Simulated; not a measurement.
# Pu2O4, PBE +U: a self-consistent calculation at fixed positions

Program: an electronic-structure code (development build), plane waves with its own PAW datasets. The cell is a known structure type with other elements put in, at an estimated volume. It was generated, and needn't be a real material.

## Input

Lengths are in Å, energies in eV and positions fractional. Keys for the starting density, mixing and convergence are left out.

```yaml
crystal:
  lattice:
    - [2.7307122, 2.7307122, 0.0]
    - [-2.7307122, 2.7307122, 0.0]
    - [0.0, 0.0, 5.46142439]
  symmetry: { detect: false, time_reversal: true }
  atoms:
    - { symbol: Pu, position: [0.0, 0.0, 0.0], spin: 4.0 }
    - { symbol: Pu, position: [0.5, 0.5, 0.5], spin: 4.0 }
    - { symbol: O, position: [0.5, 0.0, 0.25] }
    - { symbol: O, position: [0.0, 0.5, 0.75] }
    - { symbol: O, position: [0.5, 0.0, 0.75] }
    - { symbol: O, position: [0.0, 0.5, 0.25] }
kpoints:
  mp_grid: { grid: [5, 5, 4], shift: [0.0, 0.0, 0.0] }
magnetization:
  spin_polarized: true
scf:
  occupations: { method: fermi_dirac }
hamiltonian:
  pseudopotentials: { kind: paw }
  xc: pbe
  hubbard:
    projectors: all-electron-ortho-atomic
    sites: [{ species: Pu, l: f, u_eff: 6.82 }]
basis:
  ecutwfc: 420
```

## Result

- Free energy: -32417.1833 eV per cell, -5402.8639 eV per atom (its zero depends on the PAW datasets)
- Energy extrapolated to zero smearing: -32417.1833 eV per cell
- Valence electrons: 56
- k-points at the start of the run: 51
- Spin: collinear
- Total spin moment of the cell: about 8.0 μB

Electrons near each atom are the smooth valence density's integral over a sphere (radii in Å: Pu 1.40, O 0.95). The spheres may overlap, only waves up to 11 Å⁻¹ are summed, and the values aren't ionic charges. The spin moments are the program's own, from other spheres that don't overlap.

| Atom | Electrons | Spin moment, μB |
|---|---|---|
| Pu 1 | 13.07 | 3.71 |
| Pu 2 | 13.07 | 3.71 |
| O 3 | 5.73 | -0.05 |
| O 4 | 5.73 | -0.05 |
| O 5 | 5.73 | -0.05 |
| O 6 | 5.73 | -0.05 |

Long-wave Fourier components of the smooth valence density, as the integral over the cell of the density times exp(-iG·r), in electrons:

| h k l | d, Å | Re | Im |
|---|---|---|---|
| 0 1 1 | 3.153 | 15.6 | 0.00 |
| 0 1 -1 | 3.153 | 15.6 | 0.00 |
| 1 0 1 | 3.153 | 15.6 | 0.00 |
| 1 0 -1 | 3.153 | 15.6 | 0.00 |
| 1 1 0 | 2.731 | -4.36 | 0.00 |
| 1 -1 0 | 2.731 | -4.36 | 0.00 |
| 0 0 2 | 2.731 | -4.35 | 0.00 |
| 0 2 0 | 1.931 | 17.7 | 0.00 |
| 2 0 0 | 1.931 | 17.7 | 0.00 |
| 1 1 2 | 1.931 | 17.7 | 0.00 |
| 1 1 -2 | 1.931 | 17.7 | 0.00 |
| 1 -1 2 | 1.931 | 17.7 | 0.00 |
| 1 -1 -2 | 1.931 | 17.7 | 0.00 |
| 1 2 0 | 1.727 | -0.05 | 0.00 |

This state isn't known to be the ground state. An open f shell has many self-consistent states, and a run often ends in a higher one.
